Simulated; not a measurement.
# Y2Na2S4, a composed functional: a self-consistent calculation at fixed positions

Program: an electronic-structure code (development build), plane waves with its own PAW datasets. The cell is strained, with displaced atoms. It was generated, and needn't be a real material.

## Input

Lengths are in Å, energies in eV and positions fractional. Keys for the starting density, mixing and convergence are left out.

```yaml
crystal:
  lattice:
    - [5.963321, 3.478445, -0.011996]
    - [-1.976691, 3.45925, -0.003277]
    - [1.980484, 1.148945, 6.667006]
  atoms:
    - { symbol: "Y", position: [0.006937, 0.537903, 0.504562] }
    - { symbol: "Y", position: [0.503752, 0.050148, 0.500287] }
    - { symbol: Na, position: [0.027308, 0.989145, 0.002612] }
    - { symbol: Na, position: [0.504376, 0.490355, 0.00248] }
    - { symbol: S, position: [0.2441, 0.491231, 0.746391] }
    - { symbol: S, position: [0.775331, 0.971728, 0.732141] }
    - { symbol: S, position: [0.232628, 0.001686, 0.26671] }
    - { symbol: S, position: [0.762562, 0.490516, 0.285678] }
kpoints:
  mp_grid: { grid: [3, 5, 3], shift: [0.0, 0.0, 0.0] }
magnetization:
  spin_polarized: false
scf:
  occupations: { method: fermi_dirac }
  lower_state_search: "off"
hamiltonian:
  pseudopotentials: { kind: paw }
  xc: { exchange: r2scan, correlation: pbesol }
basis:
  ecutwfc: 500
```

## Result

- Free energy: -14365.9093 eV per cell, -1795.7387 eV per atom (its zero depends on the PAW datasets)
- Energy extrapolated to zero smearing: -14365.9093 eV per cell
- Valence electrons: 64
- k-points at the start of the run: 23
- Spin: not polarised

Electrons near each atom are the smooth valence density's integral over a sphere (radii in Å: Y 1.40, Na 1.40, S 1.32). The spheres may overlap, only waves up to 11 Å⁻¹ are summed, and the values aren't ionic charges.

| Atom | Electrons |
|---|---|
| Y 1 | 8.87 |
| Y 2 | 8.72 |
| Na 3 | 8.29 |
| Na 4 | 8.21 |
| S 5 | 5.44 |
| S 6 | 5.46 |
| S 7 | 5.45 |
| S 8 | 5.47 |

Long-wave Fourier components of the smooth valence density, as its integral over the cell times exp(-iG·r), in electrons:

| h k l | d, Å | Re | Im |
|---|---|---|---|
| 0 0 1 | 6.671 | -3.98 | 0.17 |
| 1 0 0 | 6.533 | 1.93 | -1.39 |
| 1 0 1 | 5.673 | -0.40 | -1.74 |
| 1 0 -1 | 4.058 | -0.32 | -1.98 |
| 0 1 0 | 3.984 | -0.22 | -0.23 |
| 1 0 2 | 3.458 | -1.55 | -0.99 |
| 0 1 -1 | 3.423 | 0.94 | 0.79 |
| 0 1 1 | 3.418 | -0.41 | 0.17 |
| 1 1 0 | 3.415 | 2.56 | 3.15 |
| 2 0 1 | 3.400 | 2.24 | -2.14 |
| 1 -1 0 | 3.388 | 3.43 | -5.26 |
| 0 0 2 | 3.336 | 13.2 | 0.41 |
| 1 1 1 | 3.270 | 12.2 | -4.41 |
| 2 0 0 | 3.267 | 12.5 | -2.91 |

This state isn't known to be the ground state.
